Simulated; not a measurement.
# HoBi, HSE06: a self-consistent calculation at fixed positions

Program: an electronic-structure code (development build), plane waves with its own PAW datasets. The cell is a known structure type with other elements put in, at an estimated volume. It was generated, and needn't be a real material.

## Input

Lengths are in Å, energies in eV and positions fractional. Keys for the starting density, mixing and convergence are left out.

```yaml
crystal:
  lattice:
    - [0.0, 3.093313, 3.093313]
    - [3.093313, 0.0, 3.093313]
    - [3.093313, 3.093313, 0.0]
  atoms:
    - { symbol: Ho, position: [0.0, 0.0, 0.0] }
    - { symbol: Bi, position: [0.5, 0.5, 0.5] }
kpoints:
  mp_grid: { grid: [3, 3, 3], shift: [0, 0, 0] }
magnetization:
  spin_polarized: false
scf:
  occupations: { method: fermi_dirac, width: 0.0222 }
hamiltonian:
  pseudopotentials: { kind: paw }
  xc: hse06
basis:
  ecutwfc: 420
```

## Result

The hybrid ran on the mesh above. Its free energy and density were then corrected to a 5×5×5 mesh, by adding the change that a PBE run showed between the two meshes.

- Free energy: -23716.9719 eV per cell, -11858.4860 eV per atom (its zero depends on the PAW datasets)
- Valence electrons: 36
- Spin: not polarised

Electrons near each atom are the smooth valence density's integral over a sphere (radii in Å: Ho 1.40, Bi 1.40). The spheres may overlap, only waves up to 11 Å⁻¹ are summed, and the values aren't ionic charges.

| Atom | Electrons |
|---|---|
| Ho 1 | 18.78 |
| Bi 2 | 13.17 |

Long-wave Fourier components of the smooth valence density, as its integral over the cell times exp(-iG·r), in electrons:

| h k l | d, Å | Re | Im |
|---|---|---|---|
| 0 0 1 | 3.572 | 5.48 | 0.00 |
| 0 1 0 | 3.572 | 5.48 | 0.00 |
| 1 0 0 | 3.572 | 5.48 | 0.00 |
| 1 1 1 | 3.572 | 5.48 | 0.00 |
| 0 1 1 | 3.093 | 21.9 | 0.00 |
| 1 0 1 | 3.093 | 21.9 | 0.00 |
| 1 1 0 | 3.093 | 21.9 | 0.00 |
| 0 1 -1 | 2.187 | 15.4 | 0.00 |
| 1 0 -1 | 2.187 | 15.4 | 0.00 |
| 1 1 2 | 2.187 | 15.4 | 0.00 |
| 1 2 1 | 2.187 | 15.4 | 0.00 |
| 1 -1 0 | 2.187 | 15.4 | 0.00 |
| 2 1 1 | 2.187 | 15.4 | 0.00 |
| 1 1 -1 | 1.865 | 4.88 | 0.00 |

A later search on this cell and these settings reached a state 307 meV per atom lower, so the state above isn't the ground state.
